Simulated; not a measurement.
# Ba2O6MnW, PBE: a self-consistent calculation at fixed positions

Program: an electronic-structure code (development build), plane waves with its own PAW datasets. The cell matches entry 1528638 of the Crystallography Open Database, at 1.015 times its volume per atom.

## Input

Lengths are in Å, energies in eV and positions fractional. Keys for the starting density, mixing and convergence are left out.

```yaml
crystal:
  lattice:
    - [0.0, 4.117341, 4.117341]
    - [4.117341, 0.0, 4.117341]
    - [4.117341, 4.117341, 0.0]
  atoms:
    - { symbol: Ba, position: [0.25, 0.25, 0.25] }
    - { symbol: Ba, position: [0.75, 0.75, 0.75] }
    - { symbol: O, position: [0.75, 0.25, 0.25] }
    - { symbol: O, position: [0.25, 0.75, 0.25] }
    - { symbol: O, position: [0.25, 0.75, 0.75] }
    - { symbol: O, position: [0.75, 0.25, 0.75] }
    - { symbol: O, position: [0.25, 0.25, 0.75] }
    - { symbol: O, position: [0.75, 0.75, 0.25] }
    - { symbol: Mn, position: [0.0, 0.0, 0.0] }
    - { symbol: W, position: [0.5, 0.5, 0.5] }
kpoints:
  mp_grid: { grid: [4, 4, 4], shift: [0.0, 0.0, 0.0] }
magnetization:
  spin_polarized: false
scf:
  occupations: { method: fermi_dirac }
  lower_state_search: "off"
hamiltonian:
  pseudopotentials: { kind: paw }
  xc: pbe
basis:
  ecutwfc: 420
```

## Result

- Free energy: -29595.1878 eV per cell, -2959.5188 eV per atom (its zero depends on the PAW datasets)
- Energy extrapolated to zero smearing: -29595.0943 eV per cell
- Valence electrons: 85
- k-points at the start of the run: 8
- Spin: not polarised

Electrons near each atom are the smooth valence density's integral over a sphere (radii in Å: Ba 1.40, O 0.95, Mn 1.40, W 1.40). The spheres may overlap, only waves up to 11 Å⁻¹ are summed, and the values aren't ionic charges.

| Atom | Electrons |
|---|---|
| Ba 1 | 7.38 |
| Ba 2 | 7.38 |
| O 3 | 5.65 |
| O 4 | 5.65 |
| O 5 | 5.65 |
| O 6 | 5.65 |
| O 7 | 5.65 |
| O 8 | 5.65 |
| Mn 9 | 14.73 |
| W 10 | 12.57 |

Long-wave Fourier components of the smooth valence density, as the integral over the cell of the density times exp(-iG·r), in electrons:

| h k l | d, Å | Re | Im |
|---|---|---|---|
| 0 0 1 | 4.754 | 2.32 | 0.00 |
| 0 1 0 | 4.754 | 2.32 | 0.00 |
| 1 0 0 | 4.754 | 2.32 | 0.00 |
| 1 1 1 | 4.754 | 2.32 | 0.00 |
| 0 1 1 | 4.117 | 21.0 | 0.00 |
| 1 0 1 | 4.117 | 21.0 | 0.00 |
| 1 1 0 | 4.117 | 21.0 | 0.00 |
| 0 1 -1 | 2.911 | 14.6 | 0.00 |
| 1 0 -1 | 2.911 | 14.6 | 0.00 |
| 1 1 2 | 2.911 | 14.6 | 0.00 |
| 1 2 1 | 2.911 | 14.6 | 0.00 |
| 1 -1 0 | 2.911 | 14.6 | 0.00 |
| 2 1 1 | 2.911 | 14.6 | 0.00 |
| 0 1 2 | 2.483 | 3.46 | 0.00 |

This state isn't known to be the ground state. Spin polarisation was switched off, and a magnetic state may lie much lower.
